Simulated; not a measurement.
# Eu4Ga4Ge4, r2SCAN: a self-consistent calculation at fixed positions

Program: an electronic-structure code (development build), plane waves with its own PAW datasets. The cell is a slab in vacuum. It was generated, and needn't be a real material.

## Input

Lengths are in Å, energies in eV and positions fractional. Keys for the starting density, mixing and convergence are left out.

```yaml
crystal:
  lattice:
    - [18.081922, 0.0, 0.0]
    - [0.133942, -7.487246, 0.0]
    - [0.0, 0.0, 10.856836]
  atoms:
    - { symbol: Eu, position: [0.001436, 0.253039, 0.119039] }
    - { symbol: Eu, position: [0.493389, 0.244702, 0.10353] }
    - { symbol: Eu, position: [0.248462, 0.257983, 0.095412] }
    - { symbol: Eu, position: [0.738194, 0.256798, 0.108427] }
    - { symbol: Ga, position: [0.139988, 0.912794, 0.100055] }
    - { symbol: Ga, position: [0.641386, 0.574904, 0.096814] }
    - { symbol: Ga, position: [0.351752, 0.908242, 0.096122] }
    - { symbol: Ga, position: [0.846512, 0.577997, 0.093518] }
    - { symbol: Ge, position: [0.113122, 0.577286, 0.095671] }
    - { symbol: Ge, position: [0.605993, 0.916414, 0.10056] }
    - { symbol: Ge, position: [0.377331, 0.592989, 0.106187] }
    - { symbol: Ge, position: [0.882325, 0.911542, 0.101336] }
kpoints:
  mp_grid: { grid: [1, 3, 1], shift: [0.5, 0.5, 0.0] }
magnetization:
  spin_polarized: false
scf:
  occupations: { method: fermi_dirac }
  lower_state_search: standard
hamiltonian:
  pseudopotentials: { kind: paw }
  xc: r2scan
basis:
  ecutwfc: 500
```

## Result

- Free energy: -67452.0095 eV per cell, -5621.0008 eV per atom (its zero depends on the PAW datasets)
- Energy extrapolated to zero smearing: -67451.5123 eV per cell
- Valence electrons: 176
- k-points at the start of the run: 2
- Spin: not polarised

Electrons near each atom are the smooth valence density's integral over a sphere (radii in Å: Eu 1.40, Ga 1.40, Ge 1.40). The spheres may overlap, only waves up to 11 Å⁻¹ are summed, and the values aren't ionic charges.

| Atom | Electrons |
|---|---|
| Eu 1 | 14.63 |
| Eu 2 | 14.63 |
| Eu 3 | 14.62 |
| Eu 4 | 14.66 |
| Ga 5 | 11.71 |
| Ga 6 | 11.74 |
| Ga 7 | 11.79 |
| Ga 8 | 11.72 |
| Ge 9 | 12.65 |
| Ge 10 | 12.61 |
| Ge 11 | 12.69 |
| Ge 12 | 12.58 |

Long-wave Fourier components of the smooth valence density, as its integral over the cell times exp(-iG·r), in electrons:

| h k l | d, Å | Re | Im |
|---|---|---|---|
| 1 0 0 | 18.079 | -1.42 | -1.37 |
| 0 0 1 | 10.857 | 135 | -100 |
| 1 0 1 | 9.307 | -1.78 | -1.39 |
| 1 0 -1 | 9.307 | -1.59 | -1.70 |
| 2 0 0 | 9.040 | -5.88 | -1.95 |
| 0 1 0 | 7.487 | -2.27 | -7.94 |
| 1 1 0 | 6.962 | -0.41 | -3.12 |
| 2 0 1 | 6.947 | -6.71 | 0.10 |
| 2 0 -1 | 6.947 | -4.98 | -3.51 |
| 1 -1 0 | 6.874 | -1.91 | -3.49 |
| 0 1 1 | 6.164 | -8.39 | -3.50 |
| 0 1 -1 | 6.164 | 4.45 | -5.41 |
| 3 0 0 | 6.026 | 2.07 | -1.63 |
| 1 1 1 | 5.860 | -3.89 | -3.52 |

This state isn't known to be the ground state.
